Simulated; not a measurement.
# Fe2Zr4, PBE: a self-consistent calculation at fixed positions

Program: an electronic-structure code (development build), plane waves with its own PAW datasets. The cell is strained, with displaced atoms. It was generated, and needn't be a real material.

## Input

Lengths are in Å, energies in eV and positions fractional. Keys for the starting density, mixing and convergence are left out.

```yaml
crystal:
  lattice:
    - [-3.273972, 3.286384, 2.915945]
    - [3.042148, -3.217552, 2.572899]
    - [3.342221, 3.285801, -2.837409]
  atoms:
    - { symbol: Fe, position: [0.251381, 0.214507, 0.989846] }
    - { symbol: Fe, position: [0.748288, 0.742355, 0.987183] }
    - { symbol: Zr, position: [0.681848, 0.195964, 0.855551] }
    - { symbol: Zr, position: [0.162307, 0.343329, 0.522714] }
    - { symbol: Zr, position: [0.354933, 0.831905, 0.149528] }
    - { symbol: Zr, position: [0.827671, 0.654961, 0.511709] }
kpoints:
  mp_grid: { grid: [4, 5, 4], shift: [0.0, 0.5, 0.0] }
magnetization:
  spin_polarized: false
scf:
  occupations: { method: fermi_dirac }
  lower_state_search: "off"
hamiltonian:
  pseudopotentials: { kind: paw }
  xc: pbe
basis:
  ecutwfc: 420
```

## Result

- Free energy: -25696.8568 eV per cell, -4282.8095 eV per atom (its zero depends on the PAW datasets)
- Energy extrapolated to zero smearing: -25696.7157 eV per cell
- Valence electrons: 80
- k-points at the start of the run: 42
- Spin: not polarised

Electrons near each atom are the smooth valence density's integral over a sphere (radii in Å: Fe 1.40, Zr 1.40). The spheres may overlap, only waves up to 11 Å⁻¹ are summed, and the values aren't ionic charges.

| Atom | Electrons |
|---|---|
| Fe 1 | 15.91 |
| Fe 2 | 15.92 |
| Zr 3 | 10.14 |
| Zr 4 | 10.06 |
| Zr 5 | 10.12 |
| Zr 6 | 10.12 |

Long-wave Fourier components of the smooth valence density, as its integral over the cell times exp(-iG·r), in electrons:

| h k l | d, Å | Re | Im |
|---|---|---|---|
| 0 0 1 | 4.624 | 20.8 | 3.73 |
| 1 -1 0 | 4.521 | 17.7 | -3.01 |
| 1 0 -1 | 4.334 | -2.61 | -1.85 |
| 1 0 0 | 4.260 | -0.56 | 1.25 |
| 0 1 -1 | 4.153 | 3.38 | 1.69 |
| 0 1 0 | 3.988 | -0.01 | -0.30 |
| 1 -1 1 | 3.285 | 11.2 | -0.68 |
| 1 -1 -1 | 3.183 | 9.21 | -5.49 |
| 1 1 -1 | 2.737 | -0.84 | -1.85 |
| 1 0 -2 | 2.627 | 15.1 | 0.55 |
| 2 -1 0 | 2.624 | 13.7 | -0.02 |
| 2 -1 -1 | 2.614 | -14.3 | -0.85 |
| 0 1 -2 | 2.611 | -12.4 | -0.56 |
| 1 0 1 | 2.578 | -14.5 | 1.57 |

This state isn't known to be the ground state.
